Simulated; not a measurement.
# Mn2Se4Cs4, PBE +U: a self-consistent calculation at fixed positions

Program: an electronic-structure code (development build), plane waves with its own PAW datasets. The cell is strained, with displaced atoms. It was generated, and needn't be a real material.

## Input

Lengths are in Å, energies in eV and positions fractional. Keys for the starting density, mixing and convergence are left out.

```yaml
crystal:
  lattice:
    - [-0.051575, -0.048737, 6.676795]
    - [7.558074, 0.016687, -0.058558]
    - [3.820572, 7.083671, -3.419895]
  atoms:
    - { symbol: Mn, position: [0.243915, 0.979585, 0.020857], spin: 4.5 }
    - { symbol: Mn, position: [0.742144, 0.008693, 0.001193], spin: -4.5 }
    - { symbol: Se, position: [0.886059, 0.280522, 0.788555] }
    - { symbol: Se, position: [0.109792, 0.724205, 0.206227] }
    - { symbol: Se, position: [0.621814, 0.075319, 0.220999] }
    - { symbol: Se, position: [0.417898, 0.926533, 0.808882] }
    - { symbol: Cs, position: [0.153931, 0.171185, 0.306855] }
    - { symbol: Cs, position: [0.870744, 0.797365, 0.717541] }
    - { symbol: Cs, position: [0.358247, 0.489145, 0.707276] }
    - { symbol: Cs, position: [0.650278, 0.50213, 0.309851] }
kpoints:
  mp_grid: { grid: [3, 3, 3], shift: [0.5, 0.5, 0.5] }
magnetization:
  spin_polarized: true
scf:
  occupations: { method: fermi_dirac, width: 0.0119 }
hamiltonian:
  pseudopotentials: { kind: paw }
  xc: pbe
  hubbard:
    sites: [{ species: Mn, l: d, u_eff: 4.49 }]
    projectors: all-electron-ortho-atomic
basis:
  ecutwfc: 420
```

## Result

- Free energy: -52364.3703 eV per cell, -5236.4370 eV per atom (its zero depends on the PAW datasets)
- Energy extrapolated to zero smearing: -52364.3703 eV per cell
- Valence electrons: 130
- k-points at the start of the run: 14
- Spin: collinear
- Total spin moment of the cell: about 0.0 μB

Electrons near each atom are the smooth valence density's integral over a sphere (radii in Å: Mn 1.40, Se 1.40, Cs 1.40). The spheres may overlap, only waves up to 11 Å⁻¹ are summed, and the values aren't ionic charges. The spin moments are the program's own, from other spheres that don't overlap.

| Atom | Electrons | Spin moment, μB |
|---|---|---|
| Mn 1 | 13.97 | 4.23 |
| Mn 2 | 14.04 | -4.27 |
| Se 3 | 15.08 | 0.00 |
| Se 4 | 15.17 | 0.00 |
| Se 5 | 15.06 | 0.00 |
| Se 6 | 15.11 | -0.01 |
| Cs 7 | 6.70 | 0.00 |
| Cs 8 | 6.71 | 0.00 |
| Cs 9 | 6.71 | 0.00 |
| Cs 10 | 6.71 | 0.00 |

Long-wave Fourier components of the smooth valence density, as its integral over the cell times exp(-iG·r), in electrons:

| h k l | d, Å | Re | Im |
|---|---|---|---|
| 0 0 1 | 7.050 | 34.8 | -1.99 |
| 0 1 1 | 6.673 | 39.7 | -0.72 |
| 0 1 0 | 6.649 | 39.9 | 1.05 |
| 1 0 -1 | 6.068 | 2.42 | 0.57 |
| 1 0 0 | 6.000 | -0.85 | 2.80 |
| 1 -1 -1 | 5.042 | -1.41 | 1.01 |
| 1 1 0 | 4.965 | 5.01 | 1.65 |
| 1 -1 -2 | 4.128 | 29.9 | 0.96 |
| 1 1 -1 | 4.075 | -25.4 | 3.03 |
| 1 -1 0 | 4.074 | -32.5 | 0.53 |
| 1 1 1 | 4.044 | 28.3 | -3.05 |
| 0 1 2 | 3.999 | 23.4 | 2.17 |
| 0 1 -1 | 3.984 | 24.5 | 6.28 |
| 1 0 -2 | 3.870 | 3.48 | 1.33 |

This state isn't known to be the ground state.
